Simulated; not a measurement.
# CuAl15P16, r2SCAN: a self-consistent calculation at fixed positions

Program: an electronic-structure code (development build), plane waves with its own PAW datasets. The cell is a crystal's, with a point defect. It was generated, and needn't be a real material.

## Input

Lengths are in Å, energies in eV and positions fractional. Keys for the starting density, mixing and convergence are left out.

```yaml
crystal:
  lattice:
    - [-5.44311451, 5.44311451, 5.44311451]
    - [5.44311451, -5.44311451, 5.44311451]
    - [5.44311451, 5.44311451, -5.44311451]
  atoms:
    - { symbol: Cu, position: [0.0, 0.0, 0.0], spin: 2.0 }
    - { symbol: Al, position: [0.0, 0.25, 0.75] }
    - { symbol: Al, position: [0.0, 0.5, 0.5] }
    - { symbol: Al, position: [0.0, 0.75, 0.25] }
    - { symbol: Al, position: [0.25, 0.0, 0.75] }
    - { symbol: Al, position: [0.25, 0.25, 0.5] }
    - { symbol: Al, position: [0.25, 0.5, 0.25] }
    - { symbol: Al, position: [0.25, 0.75, 0.0] }
    - { symbol: Al, position: [0.5, 0.0, 0.5] }
    - { symbol: Al, position: [0.5, 0.25, 0.25] }
    - { symbol: Al, position: [0.5, 0.5, 0.0] }
    - { symbol: Al, position: [0.5, 0.75, 0.75] }
    - { symbol: Al, position: [0.75, 0.0, 0.25] }
    - { symbol: Al, position: [0.75, 0.25, 0.0] }
    - { symbol: Al, position: [0.75, 0.5, 0.75] }
    - { symbol: Al, position: [0.75, 0.75, 0.5] }
    - { symbol: P, position: [0.25938947, 0.25938947, 0.25938947] }
    - { symbol: P, position: [0.25, 0.5, 0.0] }
    - { symbol: P, position: [0.25, 0.75, 0.75] }
    - { symbol: P, position: [0.25, 0.0, 0.5] }
    - { symbol: P, position: [0.5, 0.25, 0.0] }
    - { symbol: P, position: [0.5, 0.5, 0.75] }
    - { symbol: P, position: [0.5, 0.75, 0.5] }
    - { symbol: P, position: [0.5, 0.0, 0.25] }
    - { symbol: P, position: [0.75, 0.25, 0.75] }
    - { symbol: P, position: [0.75, 0.5, 0.5] }
    - { symbol: P, position: [0.75, 0.75, 0.25] }
    - { symbol: P, position: [0.74061053, 0.0, 0.0] }
    - { symbol: P, position: [0.0, 0.25, 0.5] }
    - { symbol: P, position: [0.0, 0.5, 0.25] }
    - { symbol: P, position: [0.0, 0.74061053, 0.0] }
    - { symbol: P, position: [0.0, 0.0, 0.74061053] }
kpoints:
  mp_grid: { grid: [3, 3, 3], shift: [0.0, 0.0, 0.0] }
magnetization:
  spin_polarized: true
scf:
  occupations: { method: fermi_dirac }
hamiltonian:
  pseudopotentials: { kind: paw }
  xc: r2scan
basis:
  ecutwfc: 500
```

## Result

- Free energy: -26904.5175 eV per cell, -840.7662 eV per atom (its zero depends on the PAW datasets)
- Energy extrapolated to zero smearing: -26904.3784 eV per cell
- Valence electrons: 144
- k-points at the start of the run: 4
- Spin: collinear
- Total spin moment of the cell: about 0.5 μB

Electrons near each atom are the smooth valence density's integral over a sphere (radii in Å: Cu 1.40, Al 1.40, P 1.39). The spheres may overlap, only waves up to 11 Å⁻¹ are summed, and the values aren't ionic charges. The spin moments are the program's own, from other spheres that don't overlap.

| Atom | Electrons | Spin moment, μB |
|---|---|---|
| Cu 1 | 18.44 | 0.10 |
| Al 2 | 2.35 | 0.00 |
| Al 3 | 2.34 | 0.00 |
| Al 4 | 2.35 | 0.00 |
| Al 5 | 2.35 | 0.00 |
| Al 6 | 2.35 | 0.00 |
| Al 7 | 2.35 | 0.00 |
| Al 8 | 2.35 | 0.00 |
| Al 9 | 2.34 | 0.00 |
| Al 10 | 2.35 | 0.00 |
| Al 11 | 2.34 | 0.00 |
| Al 12 | 2.35 | 0.00 |
| Al 13 | 2.35 | 0.00 |
| Al 14 | 2.35 | 0.00 |
| Al 15 | 2.35 | 0.00 |
| Al 16 | 2.35 | 0.00 |
| P 17 | 4.73 | 0.03 |
| P 18 | 4.81 | 0.00 |
| P 19 | 4.81 | 0.00 |
| P 20 | 4.81 | 0.00 |
| P 21 | 4.81 | 0.00 |
| P 22 | 4.81 | 0.00 |
| P 23 | 4.81 | 0.00 |
| P 24 | 4.81 | 0.00 |
| P 25 | 4.81 | 0.00 |
| P 26 | 4.81 | 0.00 |
| P 27 | 4.81 | 0.00 |
| P 28 | 4.73 | 0.03 |
| P 29 | 4.81 | 0.00 |
| P 30 | 4.81 | 0.00 |
| P 31 | 4.73 | 0.03 |
| P 32 | 4.73 | 0.03 |

Long-wave Fourier components of the smooth valence density, as its integral over the cell times exp(-iG·r), in electrons:

| h k l | d, Å | Re | Im |
|---|---|---|---|
| 0 0 1 | 7.698 | 15.3 | 0.00 |
| 0 1 0 | 7.698 | 15.3 | 0.00 |
| 0 1 -1 | 7.698 | 15.3 | 0.00 |
| 1 0 0 | 7.698 | 15.3 | 0.00 |
| 1 0 -1 | 7.698 | 15.3 | 0.00 |
| 1 -1 0 | 7.698 | 15.3 | 0.00 |
| 1 1 -1 | 5.443 | 14.7 | 0.00 |
| 1 -1 1 | 5.443 | 14.7 | 0.00 |
| 1 -1 -1 | 5.443 | 14.7 | 0.00 |
| 0 2 -1 | 4.444 | 14.9 | -0.37 |
| 1 1 0 | 4.444 | 14.9 | 0.37 |
| 1 1 -2 | 4.444 | 14.9 | 0.37 |
| 2 0 -1 | 4.444 | 14.9 | -0.37 |
| 0 1 1 | 4.444 | 14.9 | 0.37 |

This state isn't known to be the ground state.
